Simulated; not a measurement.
# Fe2W2O8, r2SCAN: a self-consistent calculation at fixed positions

Program: an electronic-structure code (development build), plane waves with its own PAW datasets. The cell is a known structure type with other elements put in, at an estimated volume. It was generated, and needn't be a real material.

## Input

Lengths are in Å, energies in eV and positions fractional. Keys for the starting density, mixing and convergence are left out.

```yaml
crystal:
  lattice:
    - [4.678918, 0.0, 0.0]
    - [0.0, 5.704573, 0.0]
    - [-0.054211, 0.0, 4.913351]
  atoms:
    - { symbol: Fe, position: [0.5, 0.6833, 0.25] }
    - { symbol: Fe, position: [0.5, 0.3167, 0.75] }
    - { symbol: W, position: [0.0, 0.1823, 0.25] }
    - { symbol: W, position: [0.0, 0.8177, 0.75] }
    - { symbol: O, position: [0.2547, 0.3772, 0.4005] }
    - { symbol: O, position: [0.7453, 0.3772, 0.0995] }
    - { symbol: O, position: [0.7453, 0.6228, 0.5995] }
    - { symbol: O, position: [0.2547, 0.6228, 0.9005] }
    - { symbol: O, position: [0.2171, 0.8955, 0.436] }
    - { symbol: O, position: [0.7829, 0.8955, 0.064] }
    - { symbol: O, position: [0.7829, 0.1045, 0.564] }
    - { symbol: O, position: [0.2171, 0.1045, 0.936] }
kpoints:
  mp_grid: { grid: [4, 3, 4], shift: [0.0, 0.5, 0.5] }
magnetization:
  spin_polarized: false
scf:
  occupations: { method: fermi_dirac, width: 0.0442 }
  lower_state_search: "off"
hamiltonian:
  pseudopotentials: { kind: paw }
  xc: r2scan
basis:
  ecutwfc: 500
```

## Result

- Free energy: -34315.1477 eV per cell, -2859.5956 eV per atom (its zero depends on the PAW datasets)
- Energy extrapolated to zero smearing: -34315.1476 eV per cell
- Valence electrons: 108
- k-points at the start of the run: 16
- Spin: not polarised

Electrons near each atom are the smooth valence density's integral over a sphere (radii in Å: Fe 1.40, W 1.40, O 0.95). The spheres may overlap, only waves up to 11 Å⁻¹ are summed, and the values aren't ionic charges.

| Atom | Electrons |
|---|---|
| Fe 1 | 15.58 |
| Fe 2 | 15.58 |
| W 3 | 13.65 |
| W 4 | 13.65 |
| O 5 | 5.81 |
| O 6 | 5.81 |
| O 7 | 5.81 |
| O 8 | 5.81 |
| O 9 | 5.82 |
| O 10 | 5.82 |
| O 11 | 5.82 |
| O 12 | 5.82 |

Long-wave Fourier components of the smooth valence density, as the integral over the cell of the density times exp(-iG·r), in electrons:

| h k l | d, Å | Re | Im |
|---|---|---|---|
| 0 1 0 | 5.705 | -0.64 | 0.00 |
| 1 0 0 | 4.679 | -3.15 | 0.00 |
| 0 1 1 | 3.723 | 3.78 | 0.00 |
| 0 1 -1 | 3.723 | -3.78 | 0.00 |
| 1 1 0 | 3.618 | 20.6 | 0.00 |
| 1 -1 0 | 3.618 | 20.6 | 0.00 |
| 1 1 -1 | 2.925 | 32.2 | 0.00 |
| 1 -1 -1 | 2.925 | -32.2 | 0.00 |
| 1 1 1 | 2.901 | -31.5 | 0.00 |
| 1 -1 1 | 2.901 | 31.5 | 0.00 |
| 0 2 0 | 2.852 | -18.9 | 0.00 |
| 0 2 1 | 2.467 | -8.49 | 0.00 |
| 0 2 -1 | 2.467 | 8.49 | 0.00 |
| 0 0 2 | 2.457 | -15.7 | 0.00 |

This state isn't known to be the ground state. Spin polarisation was switched off, and a magnetic state may lie much lower.
